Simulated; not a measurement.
# BrLuO4Bi2, a composed functional: a self-consistent calculation at fixed positions

Program: an electronic-structure code (development build), plane waves with its own PAW datasets. The cell is a known structure type with other elements put in, at an estimated volume. It was generated, and needn't be a real material.

## Input

Lengths are in Å, energies in eV and positions fractional. Keys for the starting density, mixing and convergence are left out.

```yaml
crystal:
  lattice:
    - [3.920003, 0.0, 0.0]
    - [0.0, 3.920003, 0.0]
    - [0.0, 0.0, 9.080233]
  atoms:
    - { symbol: Br, position: [0.0, 0.0, 0.5] }
    - { symbol: Lu, position: [0.0, 0.0, 0.0] }
    - { symbol: O, position: [0.5, 0.0, 0.848] }
    - { symbol: O, position: [0.0, 0.5, 0.848] }
    - { symbol: O, position: [0.5, 0.0, 0.152] }
    - { symbol: O, position: [0.0, 0.5, 0.152] }
    - { symbol: Bi, position: [0.5, 0.5, 0.7193] }
    - { symbol: Bi, position: [0.5, 0.5, 0.2807] }
kpoints:
  mp_grid: { grid: [5, 5, 2], shift: [0.0, 0.0, 0.5] }
magnetization:
  spin_polarized: false
scf:
  occupations: { method: fermi_dirac, width: 0.0902 }
  lower_state_search: "off"
hamiltonian:
  pseudopotentials: { kind: paw }
  xc: { exchange: { rpw86: 0.19, slater: 0.81 }, correlation: lyp }
basis:
  ecutwfc: 420
```

## Result

- Free energy: -43508.2582 eV per cell, -5438.5323 eV per atom (its zero depends on the PAW datasets)
- Energy extrapolated to zero smearing: -43508.2581 eV per cell
- Valence electrons: 86
- k-points at the start of the run: 6
- Spin: not polarised

Electrons near each atom are the smooth valence density's integral over a sphere (radii in Å: Br 1.40, Lu 1.40, O 0.95, Bi 1.40). The spheres may overlap, only waves up to 11 Å⁻¹ are summed, and the values aren't ionic charges.

| Atom | Electrons |
|---|---|
| Br 1 | 6.03 |
| Lu 2 | 22.84 |
| O 3 | 5.61 |
| O 4 | 5.61 |
| O 5 | 5.61 |
| O 6 | 5.61 |
| Bi 7 | 12.68 |
| Bi 8 | 12.68 |

Long-wave Fourier components of the smooth valence density, as its integral over the cell times exp(-iG·r), in electrons:

| h k l | d, Å | Re | Im |
|---|---|---|---|
| 0 0 1 | 9.080 | 25.6 | 0.00 |
| 0 0 2 | 4.540 | -1.78 | 0.00 |
| 0 1 0 | 3.920 | 4.14 | 0.00 |
| 1 0 0 | 3.920 | 4.14 | 0.00 |
| 0 1 1 | 3.599 | 18.7 | 0.00 |
| 0 1 -1 | 3.599 | 18.7 | 0.00 |
| 1 0 1 | 3.599 | 18.7 | 0.00 |
| 1 0 -1 | 3.599 | 18.7 | 0.00 |
| 0 0 3 | 3.027 | 5.65 | 0.00 |
| 0 1 2 | 2.967 | 34.1 | 0.00 |
| 0 1 -2 | 2.967 | 34.1 | 0.00 |
| 1 0 2 | 2.967 | 34.1 | 0.00 |
| 1 0 -2 | 2.967 | 34.1 | 0.00 |
| 1 1 0 | 2.772 | 16.1 | 0.00 |

This state isn't known to be the ground state.
